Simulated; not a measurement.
# Co3Tb, a composed functional: a self-consistent calculation at fixed positions

Program: an electronic-structure code (development build), plane waves with its own PAW datasets. The cell is a known structure type with other elements put in, at an estimated volume. It was generated, and needn't be a real material.

## Input

Lengths are in Å, energies in eV and positions fractional. Keys for the starting density, mixing and convergence are left out.

```yaml
crystal:
  lattice:
    - [4.022444, 0.0, 0.0]
    - [0.0, 4.022444, 0.0]
    - [0.0, 0.0, 4.022444]
  atoms:
    - { symbol: Co, position: [0.0, 0.5, 0.5] }
    - { symbol: Co, position: [0.5, 0.0, 0.5] }
    - { symbol: Co, position: [0.5, 0.5, 0.0] }
    - { symbol: Tb, position: [0.0, 0.0, 0.0] }
kpoints:
  mp_grid: { grid: [5, 5, 5], shift: [0.5, 0.5, 0.5] }
magnetization:
  spin_polarized: false
scf:
  occupations: { method: fermi_dirac }
  lower_state_search: "off"
hamiltonian:
  pseudopotentials: { kind: paw }
  xc:
    exchange: { pbe: { weight: 1.0, kappa: 0.479, mu: 0.1237 } }
    correlation: pbesol
basis:
  ecutwfc: 420
```

## Result

- Free energy: -25098.6408 eV per cell, -6274.6602 eV per atom (its zero depends on the PAW datasets)
- Energy extrapolated to zero smearing: -25098.1469 eV per cell
- Valence electrons: 70
- k-points at the start of the run: 10
- Spin: not polarised

Electrons near each atom are the smooth valence density's integral over a sphere (radii in Å: Co 1.39, Tb 1.40). The spheres may overlap, only waves up to 11 Å⁻¹ are summed, and the values aren't ionic charges.

| Atom | Electrons |
|---|---|
| Co 1 | 16.28 |
| Co 2 | 16.28 |
| Co 3 | 16.28 |
| Tb 4 | 16.97 |

Long-wave Fourier components of the smooth valence density, as its integral over the cell times exp(-iG·r), in electrons:

| h k l | d, Å | Re | Im |
|---|---|---|---|
| 0 0 1 | 4.022 | -0.18 | 0.00 |
| 0 1 0 | 4.022 | -0.18 | 0.00 |
| 1 0 0 | 4.022 | -0.18 | 0.00 |
| 0 1 1 | 2.844 | -1.10 | 0.00 |
| 0 1 -1 | 2.844 | -1.10 | 0.00 |
| 1 0 1 | 2.844 | -1.10 | 0.00 |
| 1 0 -1 | 2.844 | -1.10 | 0.00 |
| 1 1 0 | 2.844 | -1.10 | 0.00 |
| 1 -1 0 | 2.844 | -1.10 | 0.00 |
| 1 1 1 | 2.322 | 41.3 | 0.00 |
| 1 1 -1 | 2.322 | 41.3 | 0.00 |
| 1 -1 1 | 2.322 | 41.3 | 0.00 |
| 1 -1 -1 | 2.322 | 41.3 | 0.00 |
| 0 0 2 | 2.011 | 36.5 | 0.00 |

This state isn't known to be the ground state.
